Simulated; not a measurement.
# F8H4Ga4Y4C4I4, PBE: a self-consistent calculation at fixed positions

Program: an electronic-structure code (development build), plane waves with its own PAW datasets. The cell is a stack of two films. It was generated, and needn't be a real material.

## Input

Lengths are in Å, energies in eV and positions fractional. Keys for the starting density, mixing and convergence are left out.

```yaml
crystal:
  lattice:
    - [3.452642, 0.0032, 0.016044]
    - [-0.009955, -10.847829, -0.01551]
    - [0.055568, 0.017269, 12.060197]
  atoms:
    - { symbol: F, position: [0.614101, 0.478744, 0.090271] }
    - { symbol: F, position: [0.11291, 0.027982, 0.165794] }
    - { symbol: F, position: [0.124518, 0.461532, 0.293753] }
    - { symbol: F, position: [0.653519, 0.862422, 0.298363] }
    - { symbol: H, position: [0.646023, 0.261158, 0.306163] }
    - { symbol: H, position: [0.078971, 0.07201, 0.301661] }
    - { symbol: H, position: [0.145873, 0.589127, 0.221893] }
    - { symbol: H, position: [0.595152, 0.890243, 0.034603] }
    - { symbol: Ga, position: [0.622644, 0.127299, 0.103694] }
    - { symbol: Ga, position: [0.093636, 0.39099, 0.15454] }
    - { symbol: Ga, position: [0.12157, 0.859346, 0.18397] }
    - { symbol: Ga, position: [0.611213, 0.639372, 0.064527] }
    - { symbol: F, position: [0.607295, 0.271441, 0.2142] }
    - { symbol: F, position: [0.132609, 0.256857, 0.05472] }
    - { symbol: F, position: [0.122949, 0.669704, 0.176276] }
    - { symbol: F, position: [0.687565, 0.832888, 0.088828] }
    - { symbol: "Y", position: [0.238008, 0.960708, 0.360344] }
    - { symbol: "Y", position: [0.744207, 0.973565, 0.67591] }
    - { symbol: "Y", position: [0.752661, 0.236948, 0.499118] }
    - { symbol: "Y", position: [0.229406, 0.251841, 0.825243] }
    - { symbol: C, position: [0.222188, 0.060709, 0.538981] }
    - { symbol: C, position: [0.753126, 0.082765, 0.853441] }
    - { symbol: C, position: [0.223053, 0.135065, 0.630066] }
    - { symbol: C, position: [0.725856, 0.167207, 0.957472] }
    - { symbol: I, position: [0.260251, 0.418214, 0.383762] }
    - { symbol: I, position: [0.789913, 0.434758, 0.68938] }
    - { symbol: I, position: [0.758001, 0.768011, 0.490933] }
    - { symbol: I, position: [0.222367, 0.78289, 0.795586] }
kpoints:
  mp_grid: { grid: [5, 2, 2], shift: [0.0, 0.5, 0.5] }
magnetization:
  spin_polarized: false
scf:
  occupations: { method: gaussian, width: 0.1839 }
  lower_state_search: "off"
hamiltonian:
  pseudopotentials: { kind: paw }
  xc: pbe
basis:
  ecutwfc: 420
```

## Result

- Free energy: -68076.2764 eV per cell, -2431.2956 eV per atom (its zero depends on the PAW datasets)
- Energy extrapolated to zero smearing: -68076.2052 eV per cell
- Valence electrons: 240
- k-points at the start of the run: 10
- Spin: not polarised

Electrons near each atom are the smooth valence density's integral over a sphere (radii in Å: F 0.96, H 0.66, Ga 1.40, Y 1.40, C 1.06, I 1.40). The spheres may overlap, only waves up to 11 Å⁻¹ are summed, and the values aren't ionic charges.

| Atom | Electrons |
|---|---|
| F 1 | 6.82 |
| F 2 | 6.79 |
| F 3 | 8.28 |
| F 4 | 6.86 |
| H 5 | 0.73 |
| H 6 | 0.84 |
| H 7 | 0.87 |
| H 8 | 1.00 |
| Ga 9 | 12.35 |
| Ga 10 | 12.68 |
| Ga 11 | 12.89 |
| Ga 12 | 12.44 |
| F 13 | 6.81 |
| F 14 | 6.75 |
| F 15 | 6.84 |
| F 16 | 6.92 |
| Y 17 | 9.71 |
| Y 18 | 8.97 |
| Y 19 | 9.01 |
| Y 20 | 8.90 |
| C 21 | 4.14 |
| C 22 | 3.69 |
| C 23 | 4.12 |
| C 24 | 3.93 |
| I 25 | 18.89 |
| I 26 | 15.18 |
| I 27 | 15.20 |
| I 28 | 15.16 |

Long-wave Fourier components of the smooth valence density, as its integral over the cell times exp(-iG·r), in electrons:

| h k l | d, Å | Re | Im |
|---|---|---|---|
| 0 0 1 | 12.060 | 9.15 | -41.5 |
| 0 1 0 | 10.848 | 4.78 | -6.31 |
| 0 1 -1 | 8.076 | -2.91 | -7.81 |
| 0 1 1 | 8.054 | 0.73 | 4.32 |
| 0 0 2 | 6.030 | -20.5 | -37.9 |
| 0 2 0 | 5.424 | -13.9 | 35.4 |
| 0 1 -2 | 5.277 | 2.63 | -3.83 |
| 0 1 2 | 5.264 | -1.68 | -2.49 |
| 0 2 -1 | 4.952 | -25.5 | -12.2 |
| 0 2 1 | 4.941 | 3.34 | -33.9 |
| 0 2 -2 | 4.038 | -6.70 | -25.7 |
| 0 2 2 | 4.027 | -31.7 | -40.9 |
| 0 0 3 | 4.020 | -28.1 | -45.4 |
| 0 1 -3 | 3.773 | -20.1 | -27.9 |

This state isn't known to be the ground state.
